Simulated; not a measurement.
# Y4O4S4, r2SCAN: a self-consistent calculation at fixed positions

Program: an electronic-structure code (development build), plane waves with its own PAW datasets. The cell is a known structure type with other elements put in, then strained and with its atoms displaced. It was generated, and needn't be a real material.

## Input

Lengths are in Å, energies in eV and positions fractional. Keys for the starting density, mixing and convergence are left out.

```yaml
crystal:
  lattice:
    - [6.329581, -0.021666, -0.023753]
    - [-0.021666, 6.276589, -0.004843]
    - [-0.023753, -0.004843, 6.313444]
  atoms:
    - { symbol: "Y", position: [0.314407, 0.289061, 0.310752] }
    - { symbol: "Y", position: [0.16434, 0.687089, 0.797531] }
    - { symbol: "Y", position: [0.827801, 0.19378, 0.683984] }
    - { symbol: "Y", position: [0.726487, 0.777597, 0.17607] }
    - { symbol: O, position: [0.909436, 0.908939, 0.907311] }
    - { symbol: O, position: [0.528555, 0.080863, 0.406168] }
    - { symbol: O, position: [0.435242, 0.556689, 0.061679] }
    - { symbol: O, position: [0.069256, 0.408612, 0.548209] }
    - { symbol: S, position: [0.548721, 0.542799, 0.594726] }
    - { symbol: S, position: [0.907946, 0.395593, 0.034415] }
    - { symbol: S, position: [0.070039, 0.918636, 0.456732] }
    - { symbol: S, position: [0.435815, 0.025596, 0.898354] }
kpoints:
  mp_grid: { grid: [3, 3, 3], shift: [0.0, 0.0, 0.0] }
magnetization:
  spin_polarized: false
scf:
  occupations: { method: gaussian, width: 0.2818 }
  lower_state_search: "off"
hamiltonian:
  pseudopotentials: { kind: paw }
  xc: r2scan
basis:
  ecutwfc: 500
```

## Result

- Free energy: -21351.3776 eV per cell, -1779.2815 eV per atom (its zero depends on the PAW datasets)
- Energy extrapolated to zero smearing: -21351.0934 eV per cell
- Valence electrons: 92
- k-points at the start of the run: 14
- Spin: not polarised

Electrons near each atom are the smooth valence density's integral over a sphere (radii in Å: Y 1.40, O 0.95, S 1.32). The spheres may overlap, only waves up to 11 Å⁻¹ are summed, and the values aren't ionic charges.

| Atom | Electrons |
|---|---|
| Y 1 | 9.01 |
| Y 2 | 8.79 |
| Y 3 | 8.85 |
| Y 4 | 8.69 |
| O 5 | 5.65 |
| O 6 | 5.60 |
| O 7 | 5.50 |
| O 8 | 5.62 |
| S 9 | 5.15 |
| S 10 | 5.30 |
| S 11 | 5.30 |
| S 12 | 5.10 |

Long-wave Fourier components of the smooth valence density, as its integral over the cell times exp(-iG·r), in electrons:

| h k l | d, Å | Re | Im |
|---|---|---|---|
| 1 0 0 | 6.329 | 2.44 | 0.37 |
| 0 0 1 | 6.313 | -0.54 | 3.40 |
| 0 1 0 | 6.277 | -0.82 | -0.94 |
| 1 0 -1 | 4.487 | -0.06 | -8.11 |
| 1 -1 0 | 4.472 | 2.20 | 6.61 |
| 0 1 -1 | 4.455 | 0.83 | 13.4 |
| 1 0 1 | 4.453 | -1.39 | 17.8 |
| 0 1 1 | 4.448 | -3.34 | 14.4 |
| 1 1 0 | 4.441 | -1.08 | 10.4 |
| 1 -1 -1 | 3.656 | 6.75 | 18.5 |
| 1 1 -1 | 3.644 | 2.36 | -18.5 |
| 1 -1 1 | 3.642 | 0.76 | -16.1 |
| 1 1 1 | 3.622 | 2.66 | 18.4 |
| 2 0 0 | 3.165 | 5.23 | 5.49 |

This state isn't known to be the ground state.
